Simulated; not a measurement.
# SiCs2F6, r2SCAN: a self-consistent calculation at fixed positions

Program: an electronic-structure code (development build), plane waves with its own PAW datasets. The cell is strained, with displaced atoms. It was generated, and needn't be a real material.

## Input

Lengths are in Å, energies in eV and positions fractional. Keys for the starting density, mixing and convergence are left out.

```yaml
crystal:
  lattice:
    - [0.016086, 4.180372, 4.184669]
    - [4.410432, -0.128487, 4.329243]
    - [4.500637, 4.415152, -0.218693]
  atoms:
    - { symbol: Si, position: [0.030596, 0.000145, 0.007759] }
    - { symbol: Cs, position: [0.256324, 0.256762, 0.220326] }
    - { symbol: Cs, position: [0.724109, 0.754014, 0.756529] }
    - { symbol: F, position: [0.800146, 0.213683, 0.19564] }
    - { symbol: F, position: [0.220533, 0.779079, 0.22594] }
    - { symbol: F, position: [0.215561, 0.760074, 0.805656] }
    - { symbol: F, position: [0.79597, 0.209773, 0.782465] }
    - { symbol: F, position: [0.23135, 0.19401, 0.782831] }
    - { symbol: F, position: [0.778214, 0.792094, 0.216011] }
kpoints:
  mp_grid: { grid: [4, 4, 4], shift: [0.5, 0.0, 0.0] }
magnetization:
  spin_polarized: false
scf:
  occupations: { method: fermi_dirac, width: 0.0133 }
  lower_state_search: "off"
hamiltonian:
  pseudopotentials: { kind: paw }
  xc: r2scan
basis:
  ecutwfc: 500
```

## Result

- Free energy: -16880.2020 eV per cell, -1875.5780 eV per atom (its zero depends on the PAW datasets)
- Energy extrapolated to zero smearing: -16880.2020 eV per cell
- Valence electrons: 64
- k-points at the start of the run: 32
- Spin: not polarised

Electrons near each atom are the smooth valence density's integral over a sphere (radii in Å: Si 1.40, Cs 1.40, F 0.96). The spheres may overlap, only waves up to 11 Å⁻¹ are summed, and the values aren't ionic charges.

| Atom | Electrons |
|---|---|
| Si 1 | 4.74 |
| Cs 2 | 6.71 |
| Cs 3 | 6.71 |
| F 4 | 6.75 |
| F 5 | 6.74 |
| F 6 | 6.70 |
| F 7 | 6.70 |
| F 8 | 6.77 |
| F 9 | 6.70 |

Long-wave Fourier components of the smooth valence density, as the integral over the cell of the density times exp(-iG·r), in electrons:

| h k l | d, Å | Re | Im |
|---|---|---|---|
| 0 0 1 | 5.280 | 13.1 | -0.04 |
| 0 1 0 | 5.140 | 10.7 | 0.49 |
| 1 1 1 | 4.937 | 10.5 | -0.24 |
| 1 0 0 | 4.913 | 9.17 | -0.71 |
| 0 1 1 | 4.446 | 5.52 | -0.66 |
| 1 1 0 | 4.355 | 5.31 | -0.55 |
| 1 0 1 | 4.350 | 5.13 | -1.86 |
| 0 1 -1 | 3.213 | -1.61 | -0.75 |
| 1 1 2 | 3.146 | -1.42 | 1.60 |
| 1 0 -1 | 3.135 | -1.28 | 0.29 |
| 1 2 1 | 3.087 | -1.53 | -1.60 |
| 1 -1 0 | 3.074 | -2.10 | 1.86 |
| 2 1 1 | 2.958 | -2.67 | 1.48 |
| 0 1 2 | 2.721 | -5.64 | -0.72 |

This state isn't known to be the ground state.
